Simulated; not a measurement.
# SnHgK2Se4, r2SCAN: a self-consistent calculation at fixed positions

Program: an electronic-structure code (development build), plane waves with its own PAW datasets. The cell is strained, with displaced atoms. It was generated, and needn't be a real material.

## Input

Lengths are in Å, energies in eV and positions fractional. Keys for the starting density, mixing and convergence are left out.

```yaml
crystal:
  lattice:
    - [-4.03445, 3.999908, 3.527079]
    - [3.906087, -4.025535, 3.407809]
    - [4.466711, 4.457796, -3.55683]
  atoms:
    - { symbol: Sn, position: [0.447201, 0.453942, 0.944778] }
    - { symbol: Hg, position: [0.036398, 0.067799, 0.076997] }
    - { symbol: K, position: [0.527144, 0.961618, 0.480513] }
    - { symbol: K, position: [0.067486, 0.534009, 0.512734] }
    - { symbol: Se, position: [0.593655, 0.51709, 0.686998] }
    - { symbol: Se, position: [0.412318, 0.08155, 0.985901] }
    - { symbol: Se, position: [0.935068, 0.852801, 0.349578] }
    - { symbol: Se, position: [0.084871, 0.452842, 0.004713] }
kpoints:
  mp_grid: { grid: [4, 4, 3], shift: [0.5, 0.5, 0.5] }
magnetization:
  spin_polarized: false
scf:
  occupations: { method: fermi_dirac }
  lower_state_search: "off"
hamiltonian:
  pseudopotentials: { kind: paw }
  xc: r2scan
basis:
  ecutwfc: 500
```

## Result

- Free energy: -44869.4645 eV per cell, -5608.6831 eV per atom (its zero depends on the PAW datasets)
- Energy extrapolated to zero smearing: -44869.4644 eV per cell
- Valence electrons: 116
- k-points at the start of the run: 24
- Spin: not polarised

Electrons near each atom are the smooth valence density's integral over a sphere (radii in Å: Sn 1.40, Hg 1.40, K 1.40, Se 1.40). The spheres may overlap, only waves up to 11 Å⁻¹ are summed, and the values aren't ionic charges.

| Atom | Electrons |
|---|---|
| Sn 1 | 12.30 |
| Hg 2 | 18.51 |
| K 3 | 7.81 |
| K 4 | 7.83 |
| Se 5 | 15.09 |
| Se 6 | 15.06 |
| Se 7 | 14.92 |
| Se 8 | 14.99 |

Long-wave Fourier components of the smooth valence density, as its integral over the cell times exp(-iG·r), in electrons:

| h k l | d, Å | Re | Im |
|---|---|---|---|
| 0 0 1 | 6.254 | 26.8 | -2.03 |
| 1 -1 0 | 5.644 | 23.2 | -7.37 |
| 1 0 -1 | 5.426 | 4.56 | 6.83 |
| 0 1 -1 | 5.364 | -3.39 | -0.02 |
| 1 0 0 | 5.341 | 6.61 | -10.3 |
| 0 1 0 | 5.238 | -2.03 | -5.21 |
| 1 -1 1 | 4.212 | 11.9 | 1.28 |
| 1 -1 -1 | 4.168 | 5.59 | 5.70 |
| 1 1 -1 | 3.466 | -12.4 | -10.2 |
| 1 0 -2 | 3.450 | 4.94 | -20.0 |
| 0 1 -2 | 3.446 | 15.9 | -19.9 |
| 1 0 1 | 3.385 | -0.19 | -48.3 |
| 0 1 1 | 3.347 | 7.53 | -49.7 |
| 2 -1 -1 | 3.228 | 7.43 | 39.9 |

This state isn't known to be the ground state.
